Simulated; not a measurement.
# B8Cl2Cs2, r2SCAN: a self-consistent calculation at fixed positions

Program: an electronic-structure code (development build), plane waves with its own PAW datasets. The cell is a known structure type with other elements put in, at an estimated volume. It was generated, and needn't be a real material.

## Input

Lengths are in Å, energies in eV and positions fractional. Keys for the starting density, mixing and convergence are left out.

```yaml
crystal:
  lattice:
    - [0.0, 5.500304, 0.0]
    - [5.500304, 0.0, 0.0]
    - [2.750152, 2.750152, -7.087464]
  atoms:
    - { symbol: B, position: [0.6692, 0.4387, 0.123] }
    - { symbol: B, position: [0.1887, 0.4578, 0.623] }
    - { symbol: B, position: [0.2078, 0.4383, 0.123] }
    - { symbol: B, position: [0.1883, 0.9192, 0.623] }
    - { symbol: B, position: [0.0808, 0.8113, 0.377] }
    - { symbol: B, position: [0.5613, 0.7922, 0.877] }
    - { symbol: B, position: [0.5422, 0.8117, 0.377] }
    - { symbol: B, position: [0.5617, 0.3308, 0.877] }
    - { symbol: Cl, position: [0.5, 0.5, 0.0] }
    - { symbol: Cl, position: [0.25, 0.75, 0.5] }
    - { symbol: Cs, position: [0.0, 0.0, 0.0] }
    - { symbol: Cs, position: [0.75, 0.25, 0.5] }
kpoints:
  mp_grid: { grid: [4, 4, 3], shift: [0.5, 0.5, 0.0] }
magnetization:
  spin_polarized: false
scf:
  occupations: { method: fermi_dirac, width: 0.0401 }
  lower_state_search: "off"
hamiltonian:
  pseudopotentials: { kind: paw }
  xc: r2scan
basis:
  ecutwfc: 500
```

## Result

- Free energy: -14746.4153 eV per cell, -1228.8679 eV per atom (its zero depends on the PAW datasets)
- Energy extrapolated to zero smearing: -14746.3883 eV per cell
- Valence electrons: 56
- k-points at the start of the run: 24
- Spin: not polarised

Electrons near each atom are the smooth valence density's integral over a sphere (radii in Å: B 1.15, Cl 1.28, Cs 1.40). The spheres may overlap, only waves up to 11 Å⁻¹ are summed, and the values aren't ionic charges.

| Atom | Electrons |
|---|---|
| B 1 | 3.11 |
| B 2 | 3.11 |
| B 3 | 3.11 |
| B 4 | 3.11 |
| B 5 | 3.11 |
| B 6 | 3.11 |
| B 7 | 3.11 |
| B 8 | 3.11 |
| Cl 9 | 8.22 |
| Cl 10 | 8.22 |
| Cs 11 | 6.76 |
| Cs 12 | 6.76 |

Long-wave Fourier components of the smooth valence density, as its integral over the cell times exp(-iG·r), in electrons:

| h k l | d, Å | Re | Im |
|---|---|---|---|
| 0 1 0 | 5.128 | -2.45 | 2.45 |
| 0 1 1 | 5.128 | -2.45 | -2.45 |
| 1 0 0 | 5.128 | -2.45 | -2.45 |
| 1 0 1 | 5.128 | -2.45 | 2.45 |
| 0 1 2 | 3.584 | -4.25 | 4.25 |
| 0 1 -1 | 3.584 | -4.25 | -4.25 |
| 1 0 2 | 3.584 | -4.25 | -4.25 |
| 1 0 -1 | 3.584 | -4.25 | 4.25 |
| 0 0 2 | 3.544 | 16.2 | 0.00 |
| 1 1 0 | 3.410 | 16.3 | 0.00 |
| 1 1 2 | 3.410 | 16.3 | 0.00 |
| 1 -1 1 | 3.410 | 16.3 | 0.00 |
| 1 -1 -1 | 3.410 | 16.3 | 0.00 |
| 0 2 1 | 2.750 | 11.0 | 0.00 |

This state isn't known to be the ground state.
